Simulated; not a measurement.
# Cd4As4Na4, r2SCAN: a self-consistent calculation at fixed positions

Program: an electronic-structure code (development build), plane waves with its own PAW datasets. The cell is strained, with displaced atoms. It was generated, and needn't be a real material.

## Input

Lengths are in Å, energies in eV and positions fractional. Keys for the starting density, mixing and convergence are left out.

```yaml
crystal:
  lattice:
    - [7.587538, 0.035638, 0.006972]
    - [0.021032, 4.484954, 0.037444]
    - [0.007403, 0.067367, 8.102124]
  atoms:
    - { symbol: Cd, position: [0.352959, 0.747275, 0.060335] }
    - { symbol: Cd, position: [0.139249, 0.252827, 0.586603] }
    - { symbol: Cd, position: [0.855133, 0.747252, 0.431523] }
    - { symbol: Cd, position: [0.652758, 0.22607, 0.934318] }
    - { symbol: As, position: [0.72062, 0.763964, 0.124696] }
    - { symbol: As, position: [0.78932, 0.279867, 0.612389] }
    - { symbol: As, position: [0.225574, 0.747763, 0.384719] }
    - { symbol: As, position: [0.284207, 0.256726, 0.885933] }
    - { symbol: Na, position: [0.47557, 0.758274, 0.659367] }
    - { symbol: Na, position: [0.029408, 0.266068, 0.15239] }
    - { symbol: Na, position: [0.983531, 0.766421, 0.833806] }
    - { symbol: Na, position: [0.514326, 0.241611, 0.316669] }
kpoints:
  mp_grid: { grid: [3, 4, 3], shift: [0.5, 0.5, 0.5] }
magnetization:
  spin_polarized: false
scf:
  occupations: { method: fermi_dirac, width: 0.0822 }
  lower_state_search: "off"
hamiltonian:
  pseudopotentials: { kind: paw }
  xc: r2scan
basis:
  ecutwfc: 500
```

## Result

- Free energy: -58491.3466 eV per cell, -4874.2789 eV per atom (its zero depends on the PAW datasets)
- Energy extrapolated to zero smearing: -58491.3466 eV per cell
- Valence electrons: 176
- k-points at the start of the run: 18
- Spin: not polarised

Electrons near each atom are the smooth valence density's integral over a sphere (radii in Å: Cd 1.40, As 1.40, Na 1.40). The spheres may overlap, only waves up to 11 Å⁻¹ are summed, and the values aren't ionic charges.

| Atom | Electrons |
|---|---|
| Cd 1 | 18.75 |
| Cd 2 | 18.75 |
| Cd 3 | 18.76 |
| Cd 4 | 18.73 |
| As 5 | 14.10 |
| As 6 | 14.11 |
| As 7 | 14.04 |
| As 8 | 14.13 |
| Na 9 | 8.24 |
| Na 10 | 8.25 |
| Na 11 | 8.25 |
| Na 12 | 8.24 |

Long-wave Fourier components of the smooth valence density, as the integral over the cell of the density times exp(-iG·r), in electrons:

| h k l | d, Å | Re | Im |
|---|---|---|---|
| 0 0 1 | 8.101 | 1.93 | 1.34 |
| 1 0 0 | 7.587 | 1.41 | -0.59 |
| 1 0 1 | 5.543 | -28.0 | 1.46 |
| 1 0 -1 | 5.533 | -32.4 | -4.33 |
| 0 1 0 | 4.484 | 0.48 | 0.36 |
| 0 0 2 | 4.051 | 30.7 | -3.07 |
| 0 1 1 | 3.951 | 37.2 | -2.73 |
| 0 1 -1 | 3.896 | -28.7 | -2.37 |
| 1 1 0 | 3.876 | -2.59 | 0.33 |
| 1 -1 0 | 3.845 | -3.16 | 3.34 |
| 2 0 0 | 3.794 | -30.8 | 2.52 |
| 1 0 2 | 3.576 | 4.44 | -1.27 |
| 1 0 -2 | 3.571 | -4.03 | 3.30 |
| 1 1 1 | 3.518 | 11.5 | 6.10 |

This state isn't known to be the ground state.
